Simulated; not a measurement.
# HAlGaSr, PBEsol: a self-consistent calculation at fixed positions

Program: an electronic-structure code (development build), plane waves with its own PAW datasets. The cell is a known structure type with other elements put in, at an estimated volume. It was generated, and needn't be a real material.

## Input

Lengths are in Å, energies in eV and positions fractional. Keys for the starting density, mixing and convergence are left out.

```yaml
crystal:
  lattice:
    - [4.197627, 0.0, 0.0]
    - [-2.098813, 3.635255, 0.0]
    - [0.0, 0.0, 4.886817]
  atoms:
    - { symbol: H, position: [0.6667, 0.3333, 0.925] }
    - { symbol: Al, position: [0.3333, 0.6667, 0.4337] }
    - { symbol: Ga, position: [0.6667, 0.3333, 0.5568] }
    - { symbol: Sr, position: [0.0, 0.0, 0.0] }
kpoints:
  mp_grid: { grid: [5, 5, 4], shift: [0.0, 0.0, 0.5] }
magnetization:
  spin_polarized: false
scf:
  occupations: { method: fermi_dirac }
  lower_state_search: "off"
hamiltonian:
  pseudopotentials: { kind: paw }
  xc: pbesol
basis:
  ecutwfc: 420
```

## Result

- Free energy: -7776.4546 eV per cell, -1944.1136 eV per atom (its zero depends on the PAW datasets)
- Energy extrapolated to zero smearing: -7776.4075 eV per cell
- Valence electrons: 27
- k-points at the start of the run: 30
- Spin: not polarised

Electrons near each atom are the smooth valence density's integral over a sphere (radii in Å: H 0.66, Al 1.40, Ga 1.40, Sr 1.40). The spheres may overlap, only waves up to 11 Å⁻¹ are summed, and the values aren't ionic charges.

| Atom | Electrons |
|---|---|
| H 1 | 0.65 |
| Al 2 | 2.20 |
| Ga 3 | 12.26 |
| Sr 4 | 8.10 |

Long-wave Fourier components of the smooth valence density, as its integral over the cell times exp(-iG·r), in electrons:

| h k l | d, Å | Re | Im |
|---|---|---|---|
| 0 0 1 | 4.887 | -4.08 | 3.59 |
| 0 1 0 | 3.635 | -0.24 | -8.49 |
| 1 0 0 | 3.635 | -0.24 | 8.49 |
| 1 -1 0 | 3.635 | -0.25 | -8.48 |
| 0 1 1 | 2.917 | 11.7 | 4.79 |
| 0 1 -1 | 2.917 | 5.40 | 8.00 |
| 1 0 1 | 2.917 | 5.40 | -8.00 |
| 1 0 -1 | 2.917 | 11.7 | -4.79 |
| 1 -1 1 | 2.917 | 11.7 | 4.79 |
| 1 -1 -1 | 2.917 | 5.40 | 8.00 |
| 0 0 2 | 2.443 | 10.0 | -4.69 |
| 1 1 0 | 2.099 | 10.1 | 0.00 |
| 1 -2 0 | 2.099 | 10.1 | 0.00 |
| 2 -1 0 | 2.099 | 10.1 | 0.00 |

This state isn't known to be the ground state.
